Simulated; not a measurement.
# Tl2In2Se4S, r2SCAN: a self-consistent calculation at fixed positions

Program: an electronic-structure code (development build), plane waves with its own PAW datasets. The cell is a crystal's, with a point defect. It was generated, and needn't be a real material.

## Input

Lengths are in Å, energies in eV and positions fractional. Keys for the starting density, mixing and convergence are left out.

```yaml
crystal:
  lattice:
    - [-0.006762, -0.08507, 7.003803]
    - [4.152116, -4.345788, 3.551038]
    - [4.329071, 4.51598, -3.559524]
  atoms:
    - { symbol: Tl, position: [0.257403, 0.020683, 0.014106] }
    - { symbol: Tl, position: [0.763697, 0.99435, 0.005353] }
    - { symbol: In, position: [0.730239, 0.500961, 0.472632] }
    - { symbol: In, position: [0.265018, 0.472437, 0.501198] }
    - { symbol: Se, position: [0.678817, 0.478502, 0.820442] }
    - { symbol: Se, position: [0.154108, 0.181787, 0.490767] }
    - { symbol: Se, position: [0.33773, 0.494801, 0.177053] }
    - { symbol: Se, position: [0.837078, 0.812484, 0.484913] }
    - { symbol: S, position: [0.409174, 0.411437, 0.874245] }
kpoints:
  mp_grid: { grid: [4, 3, 3], shift: [0.0, 0.0, 0.0] }
magnetization:
  spin_polarized: true
scf:
  occupations: { method: cold, width: 0.0925 }
hamiltonian:
  pseudopotentials: { kind: paw }
  xc: r2scan
total_charge: 1
basis:
  ecutwfc: 500
```

## Result

- Free energy: -56967.9609 eV per cell, -6329.7734 eV per atom (its zero depends on the PAW datasets)
- Energy extrapolated to zero smearing: -56967.9629 eV per cell
- Valence electrons: 121
- k-points at the start of the run: 19
- Spin: collinear
- Total spin moment of the cell: about 1.0 μB

Electrons near each atom are the smooth valence density's integral over a sphere (radii in Å: Tl 1.40, In 1.40, Se 1.40, S 1.32). The spheres may overlap, only waves up to 11 Å⁻¹ are summed, and the values aren't ionic charges. The spin moments are the program's own, from other spheres that don't overlap.

| Atom | Electrons | Spin moment, μB |
|---|---|---|
| Tl 1 | 11.08 | 0.00 |
| Tl 2 | 11.15 | 0.01 |
| In 3 | 11.44 | 0.02 |
| In 4 | 11.55 | 0.02 |
| Se 5 | 14.95 | 0.04 |
| Se 6 | 14.98 | 0.16 |
| Se 7 | 15.08 | 0.04 |
| Se 8 | 14.92 | 0.04 |
| S 9 | 5.37 | 0.24 |

Long-wave Fourier components of the smooth valence density, as its integral over the cell times exp(-iG·r), in electrons:

| h k l | d, Å | Re | Im |
|---|---|---|---|
| 0 0 1 | 6.218 | -13.2 | -1.78 |
| 0 1 0 | 5.978 | -21.4 | -7.44 |
| 1 1 -1 | 5.538 | 5.16 | 0.72 |
| 1 0 0 | 5.408 | -3.80 | -1.34 |
| 1 0 -1 | 5.402 | -2.57 | 0.77 |
| 1 1 0 | 5.395 | 0.20 | 4.17 |
| 0 1 -1 | 4.385 | 10.2 | 0.90 |
| 0 1 1 | 4.238 | 16.0 | -4.45 |
| 2 1 -1 | 3.501 | 13.1 | -1.95 |
| 1 1 -2 | 3.480 | -35.9 | -0.35 |
| 1 0 1 | 3.413 | -33.3 | -2.90 |
| 1 0 -2 | 3.409 | 37.2 | -0.59 |
| 1 2 -1 | 3.392 | 28.3 | -1.48 |
| 1 1 1 | 3.374 | 32.2 | 5.43 |

This state isn't known to be the ground state.
